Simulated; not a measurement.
# O4Ba2Pb, PBE: a self-consistent calculation at fixed positions

Program: an electronic-structure code (development build), plane waves with its own PAW datasets. The cell is disordered. It was generated, and needn't be a real material.

## Input

Lengths are in Å, energies in eV and positions fractional. Keys for the starting density, mixing and convergence are left out.

```yaml
crystal:
  lattice:
    - [5.738827, 0.327365, 0.868743]
    - [-0.172473, 4.778657, -0.426147]
    - [0.181802, -0.651339, 4.593296]
  atoms:
    - { symbol: O, position: [0.616698, 0.351929, 0.556824] }
    - { symbol: O, position: [0.573838, 0.672011, 0.805378] }
    - { symbol: Ba, position: [0.069108, 0.785603, 0.304221] }
    - { symbol: Ba, position: [0.49538, 0.211692, 0.063347] }
    - { symbol: Pb, position: [0.919953, 0.444741, 0.7513] }
    - { symbol: O, position: [0.173467, 0.130534, 0.761969] }
    - { symbol: O, position: [0.968112, 0.22669, 0.106946] }
kpoints:
  mp_grid: { grid: [3, 4, 4], shift: [0.0, 0.0, 0.5] }
magnetization:
  spin_polarized: false
scf:
  occupations: { method: fermi_dirac }
  lower_state_search: "off"
hamiltonian:
  pseudopotentials: { kind: paw }
  xc: pbe
basis:
  ecutwfc: 420
```

## Result

- Free energy: -26069.3102 eV per cell, -3724.1872 eV per atom (its zero depends on the PAW datasets)
- Energy extrapolated to zero smearing: -26069.2606 eV per cell
- Valence electrons: 58
- k-points at the start of the run: 24
- Spin: not polarised

Electrons near each atom are the smooth valence density's integral over a sphere (radii in Å: O 0.95, Ba 1.40, Pb 1.40). The spheres may overlap, only waves up to 11 Å⁻¹ are summed, and the values aren't ionic charges.

| Atom | Electrons |
|---|---|
| O 1 | 5.60 |
| O 2 | 5.55 |
| Ba 3 | 7.52 |
| Ba 4 | 7.52 |
| Pb 5 | 12.45 |
| O 6 | 5.62 |
| O 7 | 5.58 |

Long-wave Fourier components of the smooth valence density, as the integral over the cell of the density times exp(-iG·r), in electrons:

| h k l | d, Å | Re | Im |
|---|---|---|---|
| 1 0 0 | 5.713 | 8.26 | 4.63 |
| 0 1 0 | 4.667 | -8.20 | -12.4 |
| 0 0 1 | 4.441 | 4.94 | 11.3 |
| 1 0 1 | 3.871 | -4.64 | -1.88 |
| 1 1 0 | 3.707 | 0.58 | -11.7 |
| 0 1 -1 | 3.675 | 0.15 | 5.47 |
| 1 -1 0 | 3.529 | -2.57 | -8.72 |
| 1 -1 1 | 3.264 | 0.74 | 7.80 |
| 1 0 -1 | 3.229 | 4.35 | -0.60 |
| 1 1 -1 | 2.942 | -18.9 | 3.64 |
| 0 1 1 | 2.897 | 4.83 | -10.7 |
| 2 0 0 | 2.856 | 13.6 | -5.76 |
| 1 1 1 | 2.758 | 9.34 | -10.6 |
| 2 0 1 | 2.635 | 6.43 | 3.18 |

This state isn't known to be the ground state.
